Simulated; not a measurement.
# Ga3Cd3CoO3Ca2, a composed functional: a self-consistent calculation at fixed positions

Program: an electronic-structure code (development build), plane waves with its own PAW datasets. The cell is a stack of two films. It was generated, and needn't be a real material.

## Input

Lengths are in Å, energies in eV and positions fractional. Keys for the starting density, mixing and convergence are left out.

```yaml
crystal:
  lattice:
    - [3.275996, -0.006927, 0.000236]
    - [0.089593, 3.30151, 0.013729]
    - [0.001551, 0.090365, 22.025566]
  atoms:
    - { symbol: Ga, position: [0.659061, 0.06781, 0.116738] }
    - { symbol: Ga, position: [0.60026, 0.067179, 0.258847] }
    - { symbol: Ga, position: [0.632339, 0.072161, 0.411045] }
    - { symbol: Cd, position: [0.153321, 0.548824, 0.040865] }
    - { symbol: Cd, position: [0.096266, 0.610732, 0.184804] }
    - { symbol: Cd, position: [0.178613, 0.586048, 0.335475] }
    - { symbol: Co, position: [0.438963, 0.359163, 0.729001] }
    - { symbol: O, position: [0.881531, 0.818215, 0.722427] }
    - { symbol: O, position: [0.522748, 0.442773, 0.64041] }
    - { symbol: Ca, position: [0.954164, 0.886891, 0.605339] }
    - { symbol: Ca, position: [0.947669, 0.874377, 0.834855] }
    - { symbol: O, position: [0.474726, 0.414202, 0.80287] }
kpoints:
  mp_grid: { grid: [6, 5, 1], shift: [0.0, 0.5, 0.0] }
magnetization:
  spin_polarized: false
scf:
  occupations: { method: gaussian, width: 0.1543 }
  lower_state_search: "off"
hamiltonian:
  pseudopotentials: { kind: paw }
  xc: { exchange: { b88: 0.69, rpbe: 0.31 }, correlation: pbesol }
basis:
  ecutwfc: 420
```

## Result

- Free energy: -46726.4478 eV per cell, -3893.8707 eV per atom (its zero depends on the PAW datasets)
- Energy extrapolated to zero smearing: -46726.3940 eV per cell
- Valence electrons: 154
- k-points at the start of the run: 16
- Spin: not polarised

Electrons near each atom are the smooth valence density's integral over a sphere (radii in Å: Ga 1.40, Cd 1.40, Co 1.39, O 0.95, Ca 1.40). The spheres may overlap, only waves up to 11 Å⁻¹ are summed, and the values aren't ionic charges.

| Atom | Electrons |
|---|---|
| Ga 1 | 12.08 |
| Ga 2 | 12.01 |
| Ga 3 | 11.77 |
| Cd 4 | 18.71 |
| Cd 5 | 18.95 |
| Cd 6 | 18.88 |
| Co 7 | 17.28 |
| O 8 | 5.49 |
| O 9 | 5.64 |
| Ca 10 | 8.55 |
| Ca 11 | 8.55 |
| O 12 | 5.81 |

Long-wave Fourier components of the smooth valence density, as its integral over the cell times exp(-iG·r), in electrons:

| h k l | d, Å | Re | Im |
|---|---|---|---|
| 0 0 1 | 22.025 | 6.99 | -21.2 |
| 0 0 2 | 11.012 | -40.8 | -15.8 |
| 0 0 3 | 7.342 | 14.7 | -29.3 |
| 0 0 4 | 5.506 | -6.44 | -10.6 |
| 0 0 5 | 4.405 | 14.5 | -0.70 |
| 0 0 6 | 3.671 | -0.05 | -15.4 |
| 0 1 0 | 3.302 | -17.0 | 7.10 |
| 1 0 0 | 3.275 | 0.15 | -10.0 |
| 0 1 1 | 3.269 | -1.36 | 2.61 |
| 0 1 -1 | 3.261 | -21.9 | 6.94 |
| 1 0 -1 | 3.239 | 19.7 | 2.57 |
| 1 0 1 | 3.239 | 4.57 | -20.9 |
| 0 1 2 | 3.170 | 7.92 | 8.86 |
| 0 1 -2 | 3.155 | 5.25 | -3.97 |

This state isn't known to be the ground state.
